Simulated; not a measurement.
# Ru2TbSi2, a composed functional: a self-consistent calculation at fixed positions

Program: an electronic-structure code (development build), plane waves with its own PAW datasets. The cell is strained, with displaced atoms. It was generated, and needn't be a real material.

## Input

Lengths are in Å, energies in eV and positions fractional. Keys for the starting density, mixing and convergence are left out.

```yaml
crystal:
  lattice:
    - [-0.00258, 4.132645, 0.008179]
    - [4.120525, -0.00258, -0.007293]
    - [2.067382, 2.055601, -4.793831]
  atoms:
    - { symbol: Ru, position: [0.726675, 0.261728, 0.500617] }
    - { symbol: Ru, position: [0.257714, 0.755676, 0.500629] }
    - { symbol: Tb, position: [0.970339, 0.995686, 0.004338] }
    - { symbol: Si, position: [0.374622, 0.349354, 0.258799] }
    - { symbol: Si, position: [0.621853, 0.628167, 0.756548] }
kpoints:
  mp_grid: { grid: [5, 5, 4], shift: [0.0, 0.0, 0.5] }
magnetization:
  spin_polarized: false
scf:
  occupations: { method: methfessel_paxton, width: 0.0527 }
  lower_state_search: "off"
hamiltonian:
  pseudopotentials: { kind: paw }
  xc: { exchange: { rpbe: 0.43, slater: 0.57 }, correlation: pbe }
basis:
  ecutwfc: 420
```

## Result

- Free energy: -22582.5932 eV per cell, -4516.5186 eV per atom (its zero depends on the PAW datasets)
- Energy extrapolated to zero smearing: -22582.5874 eV per cell
- Valence electrons: 59
- k-points at the start of the run: 50
- Spin: not polarised

Electrons near each atom are the smooth valence density's integral over a sphere (radii in Å: Ru 1.40, Tb 1.40, Si 1.40). The spheres may overlap, only waves up to 11 Å⁻¹ are summed, and the values aren't ionic charges.

| Atom | Electrons |
|---|---|
| Ru 1 | 15.47 |
| Ru 2 | 15.48 |
| Tb 3 | 16.87 |
| Si 4 | 4.10 |
| Si 5 | 3.94 |

Long-wave Fourier components of the smooth valence density, as its integral over the cell times exp(-iG·r), in electrons:

| h k l | d, Å | Re | Im |
|---|---|---|---|
| 0 0 1 | 4.794 | -10.9 | -0.32 |
| 1 0 0 | 3.801 | 8.51 | 2.40 |
| 0 1 1 | 3.791 | 11.3 | -0.09 |
| 1 0 1 | 3.790 | 13.2 | 2.37 |
| 0 1 0 | 3.781 | 10.8 | 0.22 |
| 1 -1 0 | 2.920 | -5.41 | -0.29 |
| 1 1 1 | 2.916 | -5.62 | 2.36 |
| 1 0 -1 | 2.533 | 12.2 | 2.25 |
| 0 1 2 | 2.530 | 10.5 | -0.27 |
| 1 0 2 | 2.523 | 9.17 | 1.17 |
| 0 1 -1 | 2.521 | 11.1 | 0.64 |
| 1 -1 -1 | 2.499 | 25.4 | 3.54 |
| 1 1 0 | 2.492 | 25.3 | 1.98 |
| 1 1 2 | 2.491 | 25.5 | 1.33 |

This state isn't known to be the ground state.
